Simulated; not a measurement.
# N2Ti2I2, PBE: a self-consistent calculation at fixed positions

Program: an electronic-structure code (development build), plane waves with its own PAW datasets. The cell is disordered. It was generated, and needn't be a real material.

## Input

Lengths are in Å, energies in eV and positions fractional. Keys for the starting density, mixing and convergence are left out.

```yaml
crystal:
  lattice:
    - [4.829664, 0.401767, -0.381391]
    - [-0.089747, 4.840856, -0.761918]
    - [-0.772823, -1.350641, 6.164274]
  atoms:
    - { symbol: "N", position: [0.407398, 0.139631, 0.484141] }
    - { symbol: "N", position: [0.242205, 0.498105, 0.686913] }
    - { symbol: Ti, position: [0.884366, 0.112621, 0.230973] }
    - { symbol: Ti, position: [0.254716, 0.063447, 0.84327] }
    - { symbol: I, position: [0.4804, 0.639484, 0.225685] }
    - { symbol: I, position: [0.764833, 0.519711, 0.764709] }
kpoints:
  mp_grid: { grid: [4, 4, 3], shift: [0.5, 0.0, 0.5] }
magnetization:
  spin_polarized: false
scf:
  occupations: { method: fermi_dirac }
hamiltonian:
  pseudopotentials: { kind: paw }
  xc: pbe
total_charge: 1
basis:
  ecutwfc: 420
```

## Result

- Free energy: -20793.5592 eV per cell, -3465.5932 eV per atom (its zero depends on the PAW datasets)
- Energy extrapolated to zero smearing: -20793.4194 eV per cell
- Valence electrons: 67
- k-points at the start of the run: 24
- Spin: not polarised

Electrons near each atom are the smooth valence density's integral over a sphere (radii in Å: N 1.02, Ti 1.40, I 1.40). The spheres may overlap, only waves up to 11 Å⁻¹ are summed, and the values aren't ionic charges.

| Atom | Electrons |
|---|---|
| N 1 | 4.35 |
| N 2 | 4.39 |
| Ti 3 | 10.22 |
| Ti 4 | 10.23 |
| I 5 | 14.94 |
| I 6 | 14.85 |

Long-wave Fourier components of the smooth valence density, as its integral over the cell times exp(-iG·r), in electrons:

| h k l | d, Å | Re | Im |
|---|---|---|---|
| 0 0 1 | 5.814 | 4.11 | 2.15 |
| 1 0 0 | 4.748 | -8.76 | 1.90 |
| 0 1 0 | 4.576 | -7.54 | -1.09 |
| 0 1 -1 | 4.431 | -3.09 | 10.7 |
| 1 0 -1 | 4.104 | -0.45 | -6.72 |
| 1 1 -1 | 3.517 | -2.40 | 12.5 |
| 1 0 1 | 3.361 | 4.49 | 6.93 |
| 1 -1 0 | 3.297 | 9.50 | -1.20 |
| 1 1 0 | 3.293 | 6.41 | -20.2 |
| 0 1 1 | 3.105 | 5.60 | -5.14 |
| 1 -1 1 | 3.019 | 30.6 | -4.52 |
| 0 1 -2 | 2.971 | 8.22 | -12.9 |
| 0 0 2 | 2.907 | -27.3 | 2.00 |
| 1 1 -2 | 2.789 | -20.2 | 23.2 |

This state isn't known to be the ground state.
